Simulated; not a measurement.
# IrTi, PBE: a self-consistent calculation at fixed positions

Program: an electronic-structure code (development build), plane waves with its own PAW datasets. The cell is a known structure type with other elements put in, at an estimated volume. It was generated, and needn't be a real material.

## Input

Lengths are in Å, energies in eV and positions fractional. Keys for the starting density, mixing and convergence are left out.

```yaml
crystal:
  lattice:
    - [3.124474, 0.0, 0.0]
    - [0.0, 3.124474, 0.0]
    - [0.0, 0.0, 3.124474]
  atoms:
    - { symbol: Ir, position: [0.0, 0.0, 0.0] }
    - { symbol: Ti, position: [0.5, 0.5, 0.5] }
kpoints:
  mp_grid: { grid: [6, 6, 6], shift: [0.0, 0.0, 0.0] }
magnetization:
  spin_polarized: false
scf:
  occupations: { method: methfessel_paxton, width: 0.0125 }
  lower_state_search: "off"
hamiltonian:
  pseudopotentials: { kind: paw }
  xc: pbe
basis:
  ecutwfc: 420
```

## Result

- Free energy: -14436.4880 eV per cell, -7218.2440 eV per atom (its zero depends on the PAW datasets)
- Energy extrapolated to zero smearing: -14436.4879 eV per cell
- Valence electrons: 29
- k-points at the start of the run: 20
- Spin: not polarised

Electrons near each atom are the smooth valence density's integral over a sphere (radii in Å: Ir 1.40, Ti 1.40). The spheres may overlap, only waves up to 11 Å⁻¹ are summed, and the values aren't ionic charges.

| Atom | Electrons |
|---|---|
| Ir 1 | 16.07 |
| Ti 2 | 11.14 |

Long-wave Fourier components of the smooth valence density, as its integral over the cell times exp(-iG·r), in electrons:

| h k l | d, Å | Re | Im |
|---|---|---|---|
| 0 0 1 | 3.124 | 2.84 | 0.00 |
| 0 1 0 | 3.124 | 2.84 | 0.00 |
| 1 0 0 | 3.124 | 2.84 | 0.00 |
| 0 1 1 | 2.209 | 12.1 | 0.00 |
| 0 1 -1 | 2.209 | 12.1 | 0.00 |
| 1 0 1 | 2.209 | 12.1 | 0.00 |
| 1 0 -1 | 2.209 | 12.1 | 0.00 |
| 1 1 0 | 2.209 | 12.1 | 0.00 |
| 1 -1 0 | 2.209 | 12.1 | 0.00 |
| 1 1 1 | 1.804 | 0.42 | 0.00 |
| 1 1 -1 | 1.804 | 0.42 | 0.00 |
| 1 -1 1 | 1.804 | 0.42 | 0.00 |
| 1 -1 -1 | 1.804 | 0.42 | 0.00 |
| 0 0 2 | 1.562 | 6.46 | 0.00 |

This state isn't known to be the ground state.
